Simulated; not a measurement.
# Nb2B2O8, PBE: a self-consistent calculation at fixed positions

Program: an electronic-structure code (development build), plane waves with its own PAW datasets. The cell is strained, with displaced atoms. It was generated, and needn't be a real material.

## Input

Lengths are in Å, energies in eV and positions fractional. Keys for the starting density, mixing and convergence are left out.

```yaml
crystal:
  lattice:
    - [-2.789774, 3.08728, 2.550082]
    - [2.893942, -3.136235, 2.723843]
    - [3.014052, 3.360512, -2.605635]
  atoms:
    - { symbol: Nb, position: [0.877641, 0.15015, 0.757065] }
    - { symbol: Nb, position: [0.107523, 0.867343, 0.249243] }
    - { symbol: B, position: [0.601724, 0.351675, 0.230308] }
    - { symbol: B, position: [0.371879, 0.617391, 0.766488] }
    - { symbol: O, position: [0.279529, 0.208429, 0.092858] }
    - { symbol: O, position: [0.185058, 0.623664, 0.9187] }
    - { symbol: O, position: [0.608303, 0.197031, 0.436747] }
    - { symbol: O, position: [0.196715, 0.267974, 0.583021] }
    - { symbol: O, position: [0.724617, 0.818927, 0.903589] }
    - { symbol: O, position: [0.807667, 0.718343, 0.406645] }
    - { symbol: O, position: [0.392524, 0.807453, 0.567581] }
    - { symbol: O, position: [0.805248, 0.384529, 0.084697] }
kpoints:
  mp_grid: { grid: [5, 5, 4], shift: [0.5, 0.0, 0.5] }
magnetization:
  spin_polarized: false
scf:
  occupations: { method: fermi_dirac, width: 0.0302 }
  lower_state_search: "off"
hamiltonian:
  pseudopotentials: { kind: paw }
  xc: pbe
basis:
  ecutwfc: 420
```

## Result

- Free energy: -13962.5125 eV per cell, -1163.5427 eV per atom (its zero depends on the PAW datasets)
- Energy extrapolated to zero smearing: -13962.5125 eV per cell
- Valence electrons: 80
- k-points at the start of the run: 50
- Spin: not polarised

Electrons near each atom are the smooth valence density's integral over a sphere (radii in Å: Nb 1.40, B 1.15, O 0.95). The spheres may overlap, only waves up to 11 Å⁻¹ are summed, and the values aren't ionic charges.

| Atom | Electrons |
|---|---|
| Nb 1 | 12.44 |
| Nb 2 | 12.51 |
| B 3 | 5.99 |
| B 4 | 5.68 |
| O 5 | 6.02 |
| O 6 | 6.15 |
| O 7 | 5.88 |
| O 8 | 6.06 |
| O 9 | 5.95 |
| O 10 | 6.04 |
| O 11 | 5.83 |
| O 12 | 6.14 |

Long-wave Fourier components of the smooth valence density, as the integral over the cell of the density times exp(-iG·r), in electrons:

| h k l | d, Å | Re | Im |
|---|---|---|---|
| 0 0 1 | 4.513 | 0.07 | -0.18 |
| 1 -1 0 | 4.195 | -0.83 | -0.57 |
| 0 1 -1 | 4.118 | -8.90 | -0.20 |
| 1 0 0 | 4.037 | 7.74 | 0.48 |
| 0 1 0 | 4.010 | 6.38 | -1.02 |
| 1 0 -1 | 3.851 | 8.30 | 0.81 |
| 1 -1 1 | 3.217 | -25.9 | -1.05 |
| 1 -1 -1 | 2.946 | 23.4 | 2.35 |
| 1 1 -1 | 2.635 | -0.61 | 0.73 |
| 1 0 1 | 2.553 | 4.00 | -0.04 |
| 0 1 -2 | 2.549 | 6.78 | -0.84 |
| 0 1 1 | 2.473 | -2.82 | 0.16 |
| 1 -2 1 | 2.468 | 4.10 | 0.54 |
| 1 0 -2 | 2.413 | 2.44 | -1.64 |

This state isn't known to be the ground state.
